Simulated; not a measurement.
# WCu2S4, r2SCAN +U: a self-consistent calculation at fixed positions

Program: an electronic-structure code (development build), plane waves with its own PAW datasets. The cell matches entry 7117863 of the Crystallography Open Database, at 1.010 times its volume per atom.

## Input

Lengths are in Å, energies in eV and positions fractional. Keys for the starting density, mixing and convergence are left out.

```yaml
crystal:
  lattice:
    - [-2.73156968, 2.73156968, 5.05178933]
    - [2.73156968, -2.73156968, 5.05178933]
    - [2.73156968, 2.73156968, -5.05178933]
  atoms:
    - { symbol: W, position: [0.0, 0.0, 0.0] }
    - { symbol: Cu, position: [0.0, 0.5, 0.5] }
    - { symbol: Cu, position: [0.5, 0.0, 0.5] }
    - { symbol: S, position: [0.357, 0.357, 0.4762] }
    - { symbol: S, position: [0.643, 0.1192, 0.0] }
    - { symbol: S, position: [0.8808, 0.8808, 0.5238] }
    - { symbol: S, position: [0.1192, 0.643, 0.0] }
kpoints:
  mp_grid: { grid: [4, 4, 5], shift: [0.5, 0.5, 0.5] }
magnetization:
  spin_polarized: true
scf:
  occupations: { method: fermi_dirac, width: 0.131 }
hamiltonian:
  pseudopotentials: { kind: paw }
  xc: r2scan
  hubbard:
    projectors: all-electron-ortho-atomic
    sites: [{ species: Cu, l: d, u_eff: 2.49 }]
basis:
  ecutwfc: 500
```

## Result

- Free energy: -27286.0472 eV per cell, -3898.0067 eV per atom (its zero depends on the PAW datasets)
- Energy extrapolated to zero smearing: -27286.0465 eV per cell
- Valence electrons: 76
- k-points at the start of the run: 26
- Spin: collinear, with every site's spin moment under 0.01 μB

Electrons near each atom are the smooth valence density's integral over a sphere (radii in Å: W 1.40, Cu 1.40, S 1.32). The spheres may overlap, only waves up to 11 Å⁻¹ are summed, and the values aren't ionic charges.

| Atom | Electrons |
|---|---|
| W 1 | 13.04 |
| Cu 2 | 18.98 |
| Cu 3 | 18.98 |
| S 4 | 5.55 |
| S 5 | 5.55 |
| S 6 | 5.55 |
| S 7 | 5.55 |

Long-wave Fourier components of the smooth valence density, as its integral over the cell times exp(-iG·r), in electrons:

| h k l | d, Å | Re | Im |
|---|---|---|---|
| 1 1 -1 | 5.052 | 46.3 | 0.00 |
| 0 1 0 | 4.806 | 11.5 | 0.00 |
| 0 1 -1 | 4.806 | 11.5 | 0.00 |
| 1 0 0 | 4.806 | 11.5 | 0.00 |
| 1 0 -1 | 4.806 | 11.5 | 0.00 |
| 0 0 1 | 3.863 | -22.7 | 0.00 |
| 1 -1 0 | 3.863 | -22.7 | 0.00 |
| 0 2 -1 | 3.069 | -22.0 | -10.7 |
| 1 1 0 | 3.069 | -22.0 | 10.7 |
| 1 1 -2 | 3.069 | -22.0 | 10.7 |
| 2 0 -1 | 3.069 | -22.0 | -10.7 |
| 1 2 -2 | 2.867 | 6.40 | 0.00 |
| 1 2 -1 | 2.867 | 6.40 | 0.00 |
| 2 1 -2 | 2.867 | 6.40 | 0.00 |

This state isn't known to be the ground state.
